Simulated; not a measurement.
# F6CsVK2, a composed functional: a self-consistent calculation at fixed positions

Program: an electronic-structure code (development build), plane waves with its own PAW datasets. The cell is a known structure type with other elements put in, at an estimated volume. It was generated, and needn't be a real material.

## Input

Lengths are in Å, energies in eV and positions fractional. Keys for the starting density, mixing and convergence are left out.

```yaml
crystal:
  lattice:
    - [0.0, 4.472968, 4.472968]
    - [4.472968, 0.0, 4.472968]
    - [4.472968, 4.472968, 0.0]
  atoms:
    - { symbol: F, position: [0.785, 0.215, 0.215] }
    - { symbol: F, position: [0.215, 0.785, 0.215] }
    - { symbol: F, position: [0.215, 0.785, 0.785] }
    - { symbol: F, position: [0.785, 0.215, 0.785] }
    - { symbol: F, position: [0.215, 0.215, 0.785] }
    - { symbol: F, position: [0.785, 0.785, 0.215] }
    - { symbol: Cs, position: [0.5, 0.5, 0.5] }
    - { symbol: V, position: [0.0, 0.0, 0.0] }
    - { symbol: K, position: [0.25, 0.25, 0.25] }
    - { symbol: K, position: [0.75, 0.75, 0.75] }
kpoints:
  mp_grid: { grid: [4, 4, 4], shift: [0.0, 0.0, 0.0] }
magnetization:
  spin_polarized: false
scf:
  occupations: { method: fermi_dirac }
  lower_state_search: "off"
hamiltonian:
  pseudopotentials: { kind: paw }
  xc: { exchange: r2scan, correlation: pbe }
basis:
  ecutwfc: 500
```

## Result

- Free energy: -16557.0969 eV per cell, -1655.7097 eV per atom (its zero depends on the PAW datasets)
- Energy extrapolated to zero smearing: -16556.9095 eV per cell
- Valence electrons: 82
- k-points at the start of the run: 8
- Spin: not polarised

Electrons near each atom are the smooth valence density's integral over a sphere (radii in Å: F 0.96, Cs 1.40, V 1.40, K 1.40). The spheres may overlap, only waves up to 11 Å⁻¹ are summed, and the values aren't ionic charges.

| Atom | Electrons |
|---|---|
| F 1 | 6.78 |
| F 2 | 6.78 |
| F 3 | 6.78 |
| F 4 | 6.78 |
| F 5 | 6.78 |
| F 6 | 6.78 |
| Cs 7 | 6.87 |
| V 8 | 13.14 |
| K 9 | 7.78 |
| K 10 | 7.78 |

Long-wave Fourier components of the smooth valence density, as its integral over the cell times exp(-iG·r), in electrons:

| h k l | d, Å | Re | Im |
|---|---|---|---|
| 0 0 1 | 5.165 | 13.2 | 0.00 |
| 0 1 0 | 5.165 | 13.2 | 0.00 |
| 1 0 0 | 5.165 | 13.2 | 0.00 |
| 1 1 1 | 5.165 | 13.2 | 0.00 |
| 0 1 1 | 4.473 | 16.5 | 0.00 |
| 1 0 1 | 4.473 | 16.5 | 0.00 |
| 1 1 0 | 4.473 | 16.5 | 0.00 |
| 0 1 -1 | 3.163 | 13.2 | 0.00 |
| 1 0 -1 | 3.163 | 13.2 | 0.00 |
| 1 1 2 | 3.163 | 13.2 | 0.00 |
| 1 2 1 | 3.163 | 13.2 | 0.00 |
| 1 -1 0 | 3.163 | 13.2 | 0.00 |
| 2 1 1 | 3.163 | 13.2 | 0.00 |
| 0 1 2 | 2.697 | 3.39 | 0.00 |

This state isn't known to be the ground state.
